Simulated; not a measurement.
# W2Co2AlC, PBE: a self-consistent calculation at fixed positions

Program: an electronic-structure code (development build), plane waves with its own PAW datasets. The cell is a known structure type with other elements put in, at an estimated volume. It was generated, and needn't be a real material.

## Input

Lengths are in Å, energies in eV and positions fractional. Keys for the starting density, mixing and convergence are left out.

```yaml
crystal:
  lattice:
    - [-1.868306, 2.767029, 4.001767]
    - [3.736612, 0.0, 0.0]
    - [1.868306, 2.767029, -4.001767]
  atoms:
    - { symbol: W, position: [0.19019, 0.69019, 0.80981] }
    - { symbol: W, position: [0.80981, 0.30981, 0.19019] }
    - { symbol: Co, position: [0.29263, 0.0, 0.29263] }
    - { symbol: Co, position: [0.70737, 0.0, 0.70737] }
    - { symbol: Al, position: [0.5, 0.5, 0.5] }
    - { symbol: C, position: [0.0, 0.0, 0.0] }
kpoints:
  mp_grid: { grid: [4, 5, 4], shift: [0.5, 0.5, 0.5] }
magnetization:
  spin_polarized: false
scf:
  occupations: { method: methfessel_paxton, width: 0.036 }
  lower_state_search: "off"
hamiltonian:
  pseudopotentials: { kind: paw }
  xc: pbe
basis:
  ecutwfc: 420
```

## Result

- Free energy: -31806.3180 eV per cell, -5301.0530 eV per atom (its zero depends on the PAW datasets)
- Energy extrapolated to zero smearing: -31806.3175 eV per cell
- Valence electrons: 69
- k-points at the start of the run: 26
- Spin: not polarised

Electrons near each atom are the smooth valence density's integral over a sphere (radii in Å: W 1.40, Co 1.39, Al 1.40, C 1.06). The spheres may overlap, only waves up to 11 Å⁻¹ are summed, and the values aren't ionic charges.

| Atom | Electrons |
|---|---|
| W 1 | 11.97 |
| W 2 | 11.97 |
| Co 3 | 17.96 |
| Co 4 | 17.96 |
| Al 5 | 2.93 |
| C 6 | 4.54 |

Long-wave Fourier components of the smooth valence density, as its integral over the cell times exp(-iG·r), in electrons:

| h k l | d, Å | Re | Im |
|---|---|---|---|
| 0 0 1 | 4.552 | 1.27 | 0.00 |
| 1 0 0 | 4.552 | 1.27 | 0.00 |
| 1 0 -1 | 4.002 | 18.8 | 0.00 |
| 0 1 0 | 3.386 | 22.5 | 0.00 |
| 1 -1 -1 | 3.386 | 22.5 | 0.00 |
| 0 1 1 | 3.097 | -18.8 | 0.00 |
| 1 -1 0 | 3.097 | -18.8 | 0.00 |
| 1 0 1 | 2.767 | -5.38 | 0.00 |
| 0 1 -1 | 2.449 | 4.06 | 0.00 |
| 1 1 0 | 2.449 | 4.06 | 0.00 |
| 1 -1 -2 | 2.449 | 4.05 | 0.00 |
| 2 -1 -1 | 2.449 | 4.05 | 0.00 |
| 1 0 -2 | 2.403 | -13.8 | 0.00 |
| 2 0 -1 | 2.403 | -13.8 | 0.00 |

This state isn't known to be the ground state.
